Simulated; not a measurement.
# Cd2O2Sc2, PBE: a self-consistent calculation at fixed positions

Program: an electronic-structure code (development build), plane waves with its own PAW datasets. The cell is a known structure type with other elements put in, then strained and with its atoms displaced. It was generated, and needn't be a real material.

## Input

Lengths are in Å, energies in eV and positions fractional. Keys for the starting density, mixing and convergence are left out.

```yaml
crystal:
  lattice:
    - [3.513346, -0.013293, -0.027297]
    - [-0.014805, 3.831906, 0.009674]
    - [-0.066887, 0.021285, 8.516801]
  atoms:
    - { symbol: Cd, position: [0.251079, 0.245625, 0.176285] }
    - { symbol: Cd, position: [0.727981, 0.72881, 0.83149] }
    - { symbol: O, position: [0.746704, 0.75984, 0.470986] }
    - { symbol: O, position: [0.264132, 0.262715, 0.529814] }
    - { symbol: Sc, position: [0.751561, 0.244636, 0.391574] }
    - { symbol: Sc, position: [0.270084, 0.739629, 0.593985] }
kpoints:
  mp_grid: { grid: [5, 5, 2], shift: [0.0, 0.5, 0.0] }
magnetization:
  spin_polarized: false
scf:
  occupations: { method: fermi_dirac }
  lower_state_search: "off"
hamiltonian:
  pseudopotentials: { kind: paw }
  xc: pbe
basis:
  ecutwfc: 420
```

## Result

- Free energy: -21919.4931 eV per cell, -3653.2488 eV per atom (its zero depends on the PAW datasets)
- Energy extrapolated to zero smearing: -21919.4505 eV per cell
- Valence electrons: 74
- k-points at the start of the run: 26
- Spin: not polarised

Electrons near each atom are the smooth valence density's integral over a sphere (radii in Å: Cd 1.40, O 0.95, Sc 1.40). The spheres may overlap, only waves up to 11 Å⁻¹ are summed, and the values aren't ionic charges.

| Atom | Electrons |
|---|---|
| Cd 1 | 18.84 |
| Cd 2 | 18.76 |
| O 3 | 5.82 |
| O 4 | 5.81 |
| Sc 5 | 10.25 |
| Sc 6 | 10.40 |

Long-wave Fourier components of the smooth valence density, as its integral over the cell times exp(-iG·r), in electrons:

| h k l | d, Å | Re | Im |
|---|---|---|---|
| 0 0 1 | 8.516 | -9.86 | -1.14 |
| 0 0 2 | 4.258 | -3.80 | 1.25 |
| 0 1 0 | 3.832 | -1.96 | -0.14 |
| 1 0 0 | 3.513 | -3.52 | -0.06 |
| 0 1 1 | 3.501 | -33.2 | -2.43 |
| 0 1 -1 | 3.488 | 32.1 | 2.81 |
| 1 0 -1 | 3.265 | 15.3 | 3.06 |
| 1 0 1 | 3.230 | -14.9 | -1.33 |
| 0 1 2 | 2.855 | -12.4 | 1.23 |
| 0 1 -2 | 2.841 | 13.3 | 3.13 |
| 0 0 3 | 2.839 | -29.4 | 2.50 |
| 1 0 -2 | 2.731 | 34.8 | 0.68 |
| 1 0 2 | 2.689 | -33.9 | -0.44 |
| 1 -1 0 | 2.599 | 21.2 | 1.29 |

This state isn't known to be the ground state.
